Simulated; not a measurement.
# Pa4, PBE: a self-consistent calculation at fixed positions

Program: an electronic-structure code (development build), plane waves with its own PAW datasets. The cell is a known structure type with other elements put in, then strained and with its atoms displaced. It was generated, and needn't be a real material.

## Input

Lengths are in Å, energies in eV and positions fractional. Keys for the starting density, mixing and convergence are left out.

```yaml
crystal:
  lattice:
    - [1.694387, 2.991315, -0.027694]
    - [-1.695985, 2.992237, -0.049693]
    - [0.07124, -0.144688, 11.25645]
  atoms:
    - { symbol: Pa, position: [0.986082, 0.955132, 0.992761] }
    - { symbol: Pa, position: [0.034928, 0.071398, 0.497271] }
    - { symbol: Pa, position: [0.325876, 0.343828, 0.743833] }
    - { symbol: Pa, position: [0.675966, 0.690668, 0.251112] }
kpoints:
  mp_grid: { grid: [6, 6, 2], shift: [0.5, 0.0, 0.0] }
magnetization:
  spin_polarized: false
scf:
  occupations: { method: fermi_dirac, width: 0.0138 }
  lower_state_search: "off"
hamiltonian:
  pseudopotentials: { kind: paw }
  xc: pbe
basis:
  ecutwfc: 420
```

## Result

- Free energy: -54590.5719 eV per cell, -13647.6430 eV per atom (its zero depends on the PAW datasets)
- Energy extrapolated to zero smearing: -54590.5668 eV per cell
- Valence electrons: 52
- k-points at the start of the run: 36
- Spin: not polarised

Electrons near each atom are the smooth valence density's integral over a sphere (radii in Å: Pa 1.40). The spheres may overlap, only waves up to 11 Å⁻¹ are summed, and the values aren't ionic charges.

| Atom | Electrons |
|---|---|
| Pa 1 | 9.79 |
| Pa 2 | 9.83 |
| Pa 3 | 9.82 |
| Pa 4 | 9.80 |

Long-wave Fourier components of the smooth valence density, as its integral over the cell times exp(-iG·r), in electrons:

| h k l | d, Å | Re | Im |
|---|---|---|---|
| 0 0 1 | 11.253 | -0.56 | 0.34 |
| 0 0 2 | 5.627 | -0.01 | 0.59 |
| 0 0 3 | 3.751 | 0.86 | 0.62 |
| 1 1 0 | 2.991 | 2.61 | -0.59 |
| 0 1 0 | 2.950 | 4.25 | -0.26 |
| 1 0 0 | 2.949 | 4.78 | -0.58 |
| 1 1 -1 | 2.909 | 7.96 | 3.25 |
| 1 1 1 | 2.872 | -6.31 | 4.99 |
| 0 1 -1 | 2.870 | -7.10 | 3.84 |
| 1 0 -1 | 2.854 | -7.29 | 1.32 |
| 1 0 1 | 2.852 | 7.59 | 1.48 |
| 0 1 1 | 2.837 | 7.59 | 2.40 |
| 0 0 4 | 2.813 | 16.2 | 1.53 |
| 1 1 -2 | 2.670 | 10.2 | -1.93 |

This state isn't known to be the ground state.
